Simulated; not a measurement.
# Ge, HSE06: a self-consistent calculation at fixed positions

Program: an electronic-structure code (development build), plane waves with its own PAW datasets. The cell is a known structure type with other elements put in, then strained and with its atoms displaced. It was generated, and needn't be a real material.

## Input

Lengths are in Å, energies in eV and positions fractional. Keys for the starting density, mixing and convergence are left out.

```yaml
crystal:
  lattice:
    - [0.048352, 2.00704, 2.067098]
    - [2.077058, 0.000558, 2.114893]
    - [2.071493, 2.049269, 0.006123]
  atoms:
    - { symbol: Ge, position: [0.950814, 0.092884, 0.022528] }
kpoints:
  mp_grid: { grid: [5, 5, 5], shift: [0, 0, 0] }
magnetization:
  spin_polarized: false
scf:
  occupations: { method: fermi_dirac }
hamiltonian:
  pseudopotentials: { kind: paw }
  xc: hse06
basis:
  ecutwfc: 420
```

## Result

The hybrid ran on the mesh above. Its free energy and density were then corrected to a 8×7×7 mesh, by adding the change that a PBE run showed between the two meshes.

- Free energy: -4295.3229 eV per cell, -4295.3229 eV per atom (its zero depends on the PAW datasets)
- Valence electrons: 14
- k-points at the start of the run: 63
- Spin: not polarised

Electrons near each atom are the smooth valence density's integral over a sphere (radii in Å: Ge 1.40). The spheres may overlap, only waves up to 11 Å⁻¹ are summed, and the values aren't ionic charges.

| Atom | Electrons |
|---|---|
| Ge 1 | 12.75 |

Long-wave Fourier components of the smooth valence density, as its integral over the cell times exp(-iG·r), in electrons:

| h k l | d, Å | Re | Im |
|---|---|---|---|
| 1 1 1 | 2.394 | 7.62 | -3.37 |
| 0 1 0 | 2.392 | 6.94 | -4.59 |
| 0 0 1 | 2.385 | 8.22 | -1.17 |
| 1 0 0 | 2.320 | 7.76 | 2.48 |
| 1 1 0 | 2.087 | 7.25 | -2.04 |
| 0 1 1 | 2.049 | 5.55 | -4.91 |
| 1 0 1 | 2.027 | 7.24 | 1.22 |
| 1 2 1 | 1.482 | 3.02 | -4.70 |
| 0 1 -1 | 1.469 | 5.01 | -2.37 |
| 1 1 2 | 1.457 | 4.66 | -2.91 |
| 1 0 -1 | 1.443 | 4.89 | 2.36 |
| 2 1 1 | 1.439 | 5.39 | -0.58 |
| 1 -1 0 | 1.426 | 3.37 | 4.18 |
| 1 2 0 | 1.267 | 3.04 | -3.52 |

This state isn't known to be the ground state.
